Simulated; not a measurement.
# Se8Cr5Ga, r2SCAN: a self-consistent calculation at fixed positions

Program: an electronic-structure code (development build), plane waves with its own PAW datasets. The cell is a known structure type with other elements put in, then strained and with its atoms displaced. It was generated, and needn't be a real material.

## Input

Lengths are in Å, energies in eV and positions fractional. Keys for the starting density, mixing and convergence are left out.

```yaml
crystal:
  lattice:
    - [-0.014042, 3.487653, 0.018521]
    - [9.00844, -1.780353, 0.00654]
    - [2.169957, -0.053434, -8.501885]
  atoms:
    - { symbol: Se, position: [0.060236, 0.877383, 0.623846] }
    - { symbol: Se, position: [0.093709, 0.163726, 0.346786] }
    - { symbol: Cr, position: [0.859397, 0.588655, 0.879534] }
    - { symbol: Cr, position: [0.226108, 0.406411, 0.172778] }
    - { symbol: Se, position: [0.764671, 0.331401, 0.018279] }
    - { symbol: Se, position: [0.287912, 0.663091, 0.00748] }
    - { symbol: Cr, position: [0.118218, 0.309183, 0.53339] }
    - { symbol: Cr, position: [0.829636, 0.663922, 0.480079] }
    - { symbol: Se, position: [0.504416, 0.165916, 0.677624] }
    - { symbol: Se, position: [0.48918, 0.825511, 0.286642] }
    - { symbol: Se, position: [0.233435, 0.577634, 0.614983] }
    - { symbol: Se, position: [0.747826, 0.469051, 0.315837] }
    - { symbol: Cr, position: [0.559541, 0.003435, 0.512114] }
    - { symbol: Ga, position: [0.973541, 0.993939, 0.961374] }
kpoints:
  mp_grid: { grid: [5, 2, 2], shift: [0.0, 0.0, 0.0] }
magnetization:
  spin_polarized: false
scf:
  occupations: { method: fermi_dirac }
  lower_state_search: "off"
hamiltonian:
  pseudopotentials: { kind: paw }
  xc: r2scan
basis:
  ecutwfc: 500
```

## Result

- Free energy: -64524.6612 eV per cell, -4608.9044 eV per atom (its zero depends on the PAW datasets)
- Energy extrapolated to zero smearing: -64524.3883 eV per cell
- Valence electrons: 211
- k-points at the start of the run: 12
- Spin: not polarised

Electrons near each atom are the smooth valence density's integral over a sphere (radii in Å: Se 1.40, Cr 1.40, Ga 1.40). The spheres may overlap, only waves up to 11 Å⁻¹ are summed, and the values aren't ionic charges.

| Atom | Electrons |
|---|---|
| Se 1 | 15.61 |
| Se 2 | 15.35 |
| Cr 3 | 13.87 |
| Cr 4 | 14.10 |
| Se 5 | 15.29 |
| Se 6 | 15.59 |
| Cr 7 | 13.58 |
| Cr 8 | 14.09 |
| Se 9 | 15.35 |
| Se 10 | 14.98 |
| Se 11 | 15.67 |
| Se 12 | 15.39 |
| Cr 13 | 14.12 |
| Ga 14 | 11.47 |

Long-wave Fourier components of the smooth valence density, as its integral over the cell times exp(-iG·r), in electrons:

| h k l | d, Å | Re | Im |
|---|---|---|---|
| 0 1 0 | 8.726 | -18.6 | 0.72 |
| 0 0 1 | 8.505 | -28.3 | -6.87 |
| 0 1 1 | 7.012 | -27.5 | 14.1 |
| 0 1 -1 | 5.457 | -10.0 | -10.9 |
| 0 2 0 | 4.363 | 4.28 | -7.24 |
| 0 2 1 | 4.339 | 30.2 | 10.4 |
| 0 1 2 | 4.256 | -7.66 | 6.88 |
| 0 0 2 | 4.253 | 30.2 | -9.46 |
| 0 2 -1 | 3.545 | -22.7 | 2.86 |
| 0 2 2 | 3.506 | 18.0 | -6.26 |
| 0 1 -2 | 3.499 | 4.23 | 6.15 |
| 1 -1 0 | 3.423 | -13.0 | 0.67 |
| 1 0 0 | 3.416 | 16.9 | -5.85 |
| 1 -1 -1 | 3.242 | -31.2 | 10.4 |

This state isn't known to be the ground state.
